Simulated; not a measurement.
# Hf2O2Pd2, PBE: a self-consistent calculation at fixed positions

Program: an electronic-structure code (development build), plane waves with its own PAW datasets. The cell is a known structure type with other elements put in, at an estimated volume. It was generated, and needn't be a real material.

## Input

Lengths are in Å, energies in eV and positions fractional. Keys for the starting density, mixing and convergence are left out.

```yaml
crystal:
  lattice:
    - [3.33013288, 0.0, 0.0]
    - [0.0, 3.33013288, 0.0]
    - [0.0, 0.0, 7.55417863]
  atoms:
    - { symbol: Hf, position: [0.0, 0.5, 0.13] }
    - { symbol: Hf, position: [0.5, 0.0, 0.87] }
    - { symbol: O, position: [0.0, 0.0, 0.0] }
    - { symbol: O, position: [0.5, 0.5, 0.0] }
    - { symbol: Pd, position: [0.0, 0.5, 0.67], spin: 1, spin_axis: [0.78428, -0.20113, 0.5869] }
    - { symbol: Pd, position: [0.5, 0.0, 0.33], spin: 1, spin_axis: [-0.25898, -0.94047, 0.2201] }
kpoints:
  mp_grid: { grid: [5, 5, 3], shift: [0.5, 0.5, 0.5] }
magnetization:
  noncollinear: true
  spin_orbit: false
scf:
  occupations: { method: methfessel_paxton, width: 0.0184 }
hamiltonian:
  pseudopotentials: { kind: paw }
  xc: pbe
basis:
  ecutwfc: 420
```

## Result

- Free energy: -46525.0978 eV per cell, -7754.1830 eV per atom (its zero depends on the PAW datasets)
- Energy extrapolated to zero smearing: -46525.0978 eV per cell
- Valence electrons: 100
- k-points at the start of the run: 12
- Spin: spinor wavefunctions, with every site's spin moment under 0.01 μB

Electrons near each atom are the smooth valence density's integral over a sphere (radii in Å: Hf 1.40, O 0.95, Pd 1.40). The spheres may overlap, only waves up to 11 Å⁻¹ are summed, and the values aren't ionic charges.

| Atom | Electrons |
|---|---|
| Hf 1 | 25.17 |
| Hf 2 | 25.17 |
| O 3 | 6.18 |
| O 4 | 6.18 |
| Pd 5 | 17.32 |
| Pd 6 | 17.32 |

Long-wave Fourier components of the smooth valence density, as its integral over the cell times exp(-iG·r), in electrons:

| h k l | d, Å | Re | Im |
|---|---|---|---|
| 0 0 1 | 7.554 | 28.2 | 0.00 |
| 0 0 2 | 3.777 | -7.39 | 0.00 |
| 0 1 1 | 3.047 | 0.00 | 4.82 |
| 0 1 -1 | 3.047 | 0.00 | -4.82 |
| 1 0 1 | 3.047 | 0.00 | -4.82 |
| 1 0 -1 | 3.047 | 0.00 | 4.82 |
| 0 0 3 | 2.518 | 4.13 | 0.00 |
| 0 1 2 | 2.498 | 0.00 | 46.9 |
| 0 1 -2 | 2.498 | 0.00 | -46.9 |
| 1 0 2 | 2.498 | 0.00 | -46.9 |
| 1 0 -2 | 2.498 | 0.00 | 46.9 |
| 1 1 0 | 2.355 | -39.7 | 0.00 |
| 1 -1 0 | 2.355 | -39.7 | 0.00 |
| 1 1 1 | 2.248 | -3.45 | 0.00 |

This state isn't known to be the ground state.
